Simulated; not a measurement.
# Al3Ce, HSE06: a self-consistent calculation at fixed positions

Program: an electronic-structure code (development build), plane waves with its own PAW datasets. The cell is a known structure type with other elements put in, then strained and with its atoms displaced. It was generated, and needn't be a real material.

## Input

Lengths are in Å, energies in eV and positions fractional. Keys for the starting density, mixing and convergence are left out.

```yaml
crystal:
  lattice:
    - [3.944652, 0.009922, -0.035846]
    - [0.009922, 4.054343, 0.068507]
    - [-0.035846, 0.068507, 4.011678]
  atoms:
    - { symbol: Al, position: [0.996967, 0.485597, 0.505614] }
    - { symbol: Al, position: [0.506911, 0.996616, 0.500475] }
    - { symbol: Al, position: [0.498747, 0.503399, 0.980906] }
    - { symbol: Ce, position: [0.01146, 0.00534, 0.010237], spin: 1.0 }
kpoints:
  mp_grid: { grid: [5, 5, 5], shift: [0, 0, 0] }
magnetization:
  spin_polarized: true
scf:
  occupations: { method: cold, width: 0.1522 }
hamiltonian:
  pseudopotentials: { kind: paw }
  xc: hse06
basis:
  ecutwfc: 420
```

## Result

- Free energy: -8192.5046 eV per cell, -2048.1261 eV per atom (its zero depends on the PAW datasets)
- Energy extrapolated to zero smearing: -8192.5057 eV per cell
- Valence electrons: 21
- k-points at the start of the run: 63
- Spin: collinear
- Total spin moment of the cell: about 1.1 μB

Electrons near each atom are the smooth valence density's integral over a sphere (radii in Å: Al 1.40, Ce 1.40). The spheres may overlap, only waves up to 11 Å⁻¹ are summed, and the values aren't ionic charges. The spin moments are the program's own, from other spheres that don't overlap.

| Atom | Electrons | Spin moment, μB |
|---|---|---|
| Al 1 | 2.43 | 0.00 |
| Al 2 | 2.46 | 0.04 |
| Al 3 | 2.45 | 0.04 |
| Ce 4 | 9.90 | 0.88 |

Long-wave Fourier components of the smooth valence density, as its integral over the cell times exp(-iG·r), in electrons:

| h k l | d, Å | Re | Im |
|---|---|---|---|
| 0 1 0 | 4.053 | 5.77 | -0.31 |
| 0 0 1 | 4.010 | 5.69 | -0.24 |
| 1 0 0 | 3.944 | 5.59 | -0.43 |
| 0 1 1 | 2.900 | 3.80 | -0.44 |
| 1 0 -1 | 2.838 | 3.70 | -0.03 |
| 1 1 0 | 2.834 | 3.67 | -0.47 |
| 1 -1 0 | 2.819 | 3.66 | -0.08 |
| 0 1 -1 | 2.803 | 3.59 | 0.23 |
| 1 0 1 | 2.787 | 3.55 | -0.59 |
| 1 -1 -1 | 2.347 | 2.67 | 0.06 |
| 1 1 1 | 2.326 | 2.51 | -0.41 |
| 1 1 -1 | 2.303 | 2.42 | -0.09 |
| 1 -1 1 | 2.267 | 2.21 | -0.24 |
| 0 2 0 | 2.026 | 1.12 | -0.12 |

This state isn't known to be the ground state. A hybrid can settle in a wrong state on a partly filled d or f shell, so these values are doubtful.
